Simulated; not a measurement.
# Th2Ru4Ge4, PBE: a self-consistent calculation at fixed positions

Program: an electronic-structure code (development build), plane waves with its own PAW datasets. The cell is a known structure type with other elements put in, at an estimated volume. It was generated, and needn't be a real material.

## Input

Lengths are in Å, energies in eV and positions fractional. Keys for the starting density, mixing and convergence are left out.

```yaml
crystal:
  lattice:
    - [0.0, 4.27270732, 0.0]
    - [8.54541463, 0.0, 0.0]
    - [2.13635366, 2.13635366, -5.01725515]
  atoms:
    - { symbol: Th, position: [0.0, 0.0, 0.0] }
    - { symbol: Th, position: [0.0, 0.5, 0.0] }
    - { symbol: Ru, position: [0.75, 0.125, 0.5] }
    - { symbol: Ru, position: [0.75, 0.625, 0.5] }
    - { symbol: Ru, position: [0.25, 0.375, 0.5] }
    - { symbol: Ru, position: [0.25, 0.875, 0.5] }
    - { symbol: Ge, position: [0.366, 0.183, 0.268] }
    - { symbol: Ge, position: [0.366, 0.683, 0.268] }
    - { symbol: Ge, position: [0.634, 0.317, 0.732] }
    - { symbol: Ge, position: [0.634, 0.817, 0.732] }
kpoints:
  mp_grid: { grid: [5, 3, 4], shift: [0.5, 0.0, 0.0] }
magnetization:
  spin_polarized: false
scf:
  occupations: { method: fermi_dirac }
hamiltonian:
  pseudopotentials: { kind: paw }
  xc: pbe
basis:
  ecutwfc: 420
```

## Result

- Free energy: -67168.7963 eV per cell, -6716.8796 eV per atom (its zero depends on the PAW datasets)
- Energy extrapolated to zero smearing: -67168.7166 eV per cell
- Valence electrons: 144
- k-points at the start of the run: 31
- Spin: not polarised

Electrons near each atom are the smooth valence density's integral over a sphere (radii in Å: Th 1.40, Ru 1.40, Ge 1.40). The spheres may overlap, only waves up to 11 Å⁻¹ are summed, and the values aren't ionic charges.

| Atom | Electrons |
|---|---|
| Th 1 | 8.45 |
| Th 2 | 8.45 |
| Ru 3 | 15.40 |
| Ru 4 | 15.40 |
| Ru 5 | 15.40 |
| Ru 6 | 15.40 |
| Ge 7 | 13.53 |
| Ge 8 | 13.53 |
| Ge 9 | 13.53 |
| Ge 10 | 13.53 |

Long-wave Fourier components of the smooth valence density, as its integral over the cell times exp(-iG·r), in electrons:

| h k l | d, Å | Re | Im |
|---|---|---|---|
| 0 0 1 | 5.017 | -43.1 | 0.00 |
| 1 0 0 | 3.931 | -17.6 | 0.00 |
| 1 0 1 | 3.931 | -17.6 | 0.00 |
| 0 2 1 | 3.931 | -17.6 | 0.00 |
| 0 2 0 | 3.931 | -17.6 | 0.00 |
| 1 2 1 | 3.021 | 7.43 | 0.00 |
| 1 -2 0 | 3.021 | 7.43 | 0.00 |
| 1 0 2 | 2.634 | 34.7 | 0.00 |
| 1 0 -1 | 2.634 | 34.7 | 0.00 |
| 0 2 2 | 2.634 | 34.7 | 0.00 |
| 0 2 -1 | 2.634 | 34.7 | 0.00 |
| 1 2 2 | 2.588 | 34.5 | 0.00 |
| 1 -2 -1 | 2.588 | 34.5 | 0.00 |
| 1 2 0 | 2.588 | 34.5 | 0.00 |

This state isn't known to be the ground state.
